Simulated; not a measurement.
# GdPd3Br, a composed functional: a self-consistent calculation at fixed positions

Program: an electronic-structure code (development build), plane waves with its own PAW datasets. The cell is a known structure type with other elements put in, then strained and with its atoms displaced. It was generated, and needn't be a real material.

## Input

Lengths are in Å, energies in eV and positions fractional. Keys for the starting density, mixing and convergence are left out.

```yaml
crystal:
  lattice:
    - [4.760149, -0.040283, 0.113798]
    - [-0.040283, 4.444777, -0.03793]
    - [0.113798, -0.03793, 4.453063]
  atoms:
    - { symbol: Gd, position: [0.996189, 0.98652, 0.998965] }
    - { symbol: Pd, position: [0.000728, 0.504265, 0.507872] }
    - { symbol: Pd, position: [0.508149, 0.999997, 0.493181] }
    - { symbol: Pd, position: [0.509305, 0.506041, 0.009636] }
    - { symbol: Br, position: [0.507635, 0.491913, 0.494034] }
kpoints:
  mp_grid: { grid: [4, 4, 4], shift: [0.0, 0.5, 0.0] }
magnetization:
  spin_polarized: false
scf:
  occupations: { method: fermi_dirac }
  lower_state_search: standard
hamiltonian:
  pseudopotentials: { kind: paw }
  xc: { exchange: r2scan, correlation: pbe }
basis:
  ecutwfc: 500
```

## Result

- Free energy: -33084.4645 eV per cell, -6616.8929 eV per atom (its zero depends on the PAW datasets)
- Energy extrapolated to zero smearing: -33084.4031 eV per cell
- Valence electrons: 79
- k-points at the start of the run: 32
- Spin: not polarised

Electrons near each atom are the smooth valence density's integral over a sphere (radii in Å: Gd 1.40, Pd 1.40, Br 1.40). The spheres may overlap, only waves up to 11 Å⁻¹ are summed, and the values aren't ionic charges.

| Atom | Electrons |
|---|---|
| Gd 1 | 15.83 |
| Pd 2 | 17.49 |
| Pd 3 | 17.72 |
| Pd 4 | 17.73 |
| Br 5 | 7.41 |

Long-wave Fourier components of the smooth valence density, as its integral over the cell times exp(-iG·r), in electrons:

| h k l | d, Å | Re | Im |
|---|---|---|---|
| 1 0 0 | 4.755 | -5.64 | 2.15 |
| 0 0 1 | 4.449 | -5.50 | -0.87 |
| 0 1 0 | 4.444 | -5.54 | 1.88 |
| 1 0 1 | 3.331 | 2.11 | 2.42 |
| 1 -1 0 | 3.275 | 1.93 | -0.91 |
| 1 1 0 | 3.220 | 1.78 | 1.07 |
| 1 0 -1 | 3.172 | 1.75 | -1.80 |
| 0 1 -1 | 3.170 | 1.78 | 1.44 |
| 0 1 1 | 3.119 | 1.71 | 1.02 |
| 1 -1 1 | 2.697 | 39.4 | -1.63 |
| 1 1 1 | 2.635 | 38.4 | -1.59 |
| 1 1 -1 | 2.582 | 37.8 | -0.14 |
| 1 -1 -1 | 2.581 | 37.8 | -0.14 |
| 2 0 0 | 2.378 | 38.1 | -1.88 |

This state isn't known to be the ground state.
